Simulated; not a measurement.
# Si2Ti6B, a composed functional: a self-consistent calculation at fixed positions

Program: an electronic-structure code (development build), plane waves with its own PAW datasets. The cell is strained, with displaced atoms. It was generated, and needn't be a real material.

## Input

Lengths are in Å, energies in eV and positions fractional. Keys for the starting density, mixing and convergence are left out.

```yaml
crystal:
  lattice:
    - [3.396806, 5.857386, 0.118251]
    - [-3.385578, 5.850904, 0.082791]
    - [0.017401, 0.05696, 3.328473]
  atoms:
    - { symbol: Si, position: [0.335298, 0.3292, 0.507581] }
    - { symbol: Si, position: [0.668226, 0.667103, 0.504184] }
    - { symbol: Ti, position: [0.605844, 0.400282, 0.994357] }
    - { symbol: Ti, position: [0.399, 0.005324, 0.003031] }
    - { symbol: Ti, position: [0.002017, 0.610194, 0.000341] }
    - { symbol: Ti, position: [0.248892, 0.758101, 0.488128] }
    - { symbol: Ti, position: [0.766637, 0.003361, 0.487566] }
    - { symbol: Ti, position: [0.994463, 0.241155, 0.480717] }
    - { symbol: B, position: [0.003367, 0.005396, 0.998147] }
kpoints:
  mp_grid: { grid: [3, 3, 5], shift: [0.5, 0.5, 0.5] }
magnetization:
  spin_polarized: false
scf:
  occupations: { method: methfessel_paxton, width: 0.0364 }
  lower_state_search: "off"
hamiltonian:
  pseudopotentials: { kind: paw }
  xc: { exchange: pbe, correlation: pbe }
basis:
  ecutwfc: 420
```

## Result

- Free energy: -16431.3108 eV per cell, -1825.7012 eV per atom (its zero depends on the PAW datasets)
- Energy extrapolated to zero smearing: -16431.3109 eV per cell
- Valence electrons: 83
- k-points at the start of the run: 23
- Spin: not polarised

Electrons near each atom are the smooth valence density's integral over a sphere (radii in Å: Si 1.40, Ti 1.40, B 1.15). The spheres may overlap, only waves up to 11 Å⁻¹ are summed, and the values aren't ionic charges.

| Atom | Electrons |
|---|---|
| Si 1 | 3.63 |
| Si 2 | 3.65 |
| Ti 3 | 11.00 |
| Ti 4 | 10.98 |
| Ti 5 | 10.96 |
| Ti 6 | 11.11 |
| Ti 7 | 11.14 |
| Ti 8 | 11.16 |
| B 9 | 2.92 |

Long-wave Fourier components of the smooth valence density, as its integral over the cell times exp(-iG·r), in electrons:

| h k l | d, Å | Re | Im |
|---|---|---|---|
| 1 0 0 | 5.872 | 4.95 | 0.40 |
| 0 1 0 | 5.864 | 5.11 | -0.14 |
| 1 1 0 | 5.852 | 6.02 | -0.18 |
| 1 -1 0 | 3.391 | -12.7 | -2.24 |
| 2 1 0 | 3.384 | -11.9 | 3.76 |
| 1 2 0 | 3.379 | -13.3 | -2.04 |
| 0 0 1 | 3.327 | -1.21 | -1.93 |
| 2 0 0 | 2.936 | 4.34 | 1.56 |
| 1 1 1 | 2.936 | -10.9 | 0.22 |
| 0 2 0 | 2.932 | 3.92 | -1.22 |
| 1 0 1 | 2.928 | -9.90 | -1.24 |
| 2 2 0 | 2.926 | 4.41 | -1.24 |
| 0 1 1 | 2.904 | -9.81 | -0.78 |
| 0 1 -1 | 2.884 | -9.45 | 1.20 |

This state isn't known to be the ground state.
